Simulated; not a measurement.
# La2Ga4, PBE: a self-consistent calculation at fixed positions

Program: an electronic-structure code (development build), plane waves with its own PAW datasets. The cell is a known structure type with other elements put in, then strained and with its atoms displaced. It was generated, and needn't be a real material.

## Input

Lengths are in Å, energies in eV and positions fractional. Keys for the starting density, mixing and convergence are left out.

```yaml
crystal:
  lattice:
    - [-0.003459, 4.262441, 4.262345]
    - [4.258736, -0.003619, 4.262505]
    - [4.25989, 4.263755, -0.004773]
  atoms:
    - { symbol: La, position: [0.010235, 0.010603, 0.035846] }
    - { symbol: La, position: [0.238528, 0.239151, 0.256301] }
    - { symbol: Ga, position: [0.599477, 0.606628, 0.671151] }
    - { symbol: Ga, position: [0.112383, 0.613452, 0.643092] }
    - { symbol: Ga, position: [0.619724, 0.538576, 0.20638] }
    - { symbol: Ga, position: [0.570953, 0.164146, 0.602432] }
kpoints:
  mp_grid: { grid: [4, 4, 4], shift: [0.5, 0.5, 0.5] }
magnetization:
  spin_polarized: false
scf:
  occupations: { method: fermi_dirac }
  lower_state_search: "off"
hamiltonian:
  pseudopotentials: { kind: paw }
  xc: pbe
basis:
  ecutwfc: 420
```

## Result

- Free energy: -27634.5282 eV per cell, -4605.7547 eV per atom (its zero depends on the PAW datasets)
- Energy extrapolated to zero smearing: -27634.4479 eV per cell
- Valence electrons: 74
- k-points at the start of the run: 32
- Spin: not polarised

Electrons near each atom are the smooth valence density's integral over a sphere (radii in Å: La 1.40, Ga 1.40). The spheres may overlap, only waves up to 11 Å⁻¹ are summed, and the values aren't ionic charges.

| Atom | Electrons |
|---|---|
| La 1 | 8.20 |
| La 2 | 8.21 |
| Ga 3 | 11.79 |
| Ga 4 | 11.82 |
| Ga 5 | 11.98 |
| Ga 6 | 12.00 |

Long-wave Fourier components of the smooth valence density, as its integral over the cell times exp(-iG·r), in electrons:

| h k l | d, Å | Re | Im |
|---|---|---|---|
| 0 0 1 | 4.926 | -11.4 | 5.70 |
| 0 1 0 | 4.924 | -14.6 | -0.34 |
| 1 0 0 | 4.924 | -11.1 | 4.08 |
| 1 1 1 | 4.919 | -6.76 | -13.7 |
| 1 0 1 | 4.265 | 8.55 | -1.94 |
| 1 1 0 | 4.265 | 6.08 | 0.21 |
| 0 1 1 | 4.261 | -1.84 | -1.91 |
| 0 1 -1 | 3.018 | 12.2 | 1.81 |
| 1 0 -1 | 3.016 | 8.19 | 0.37 |
| 1 -1 0 | 3.015 | 8.22 | -9.11 |
| 2 1 1 | 3.014 | 6.11 | 2.45 |
| 1 1 2 | 3.014 | 7.84 | 7.36 |
| 1 2 1 | 3.013 | 5.80 | 4.33 |
| 1 1 -1 | 2.573 | 16.0 | -8.57 |

This state isn't known to be the ground state.
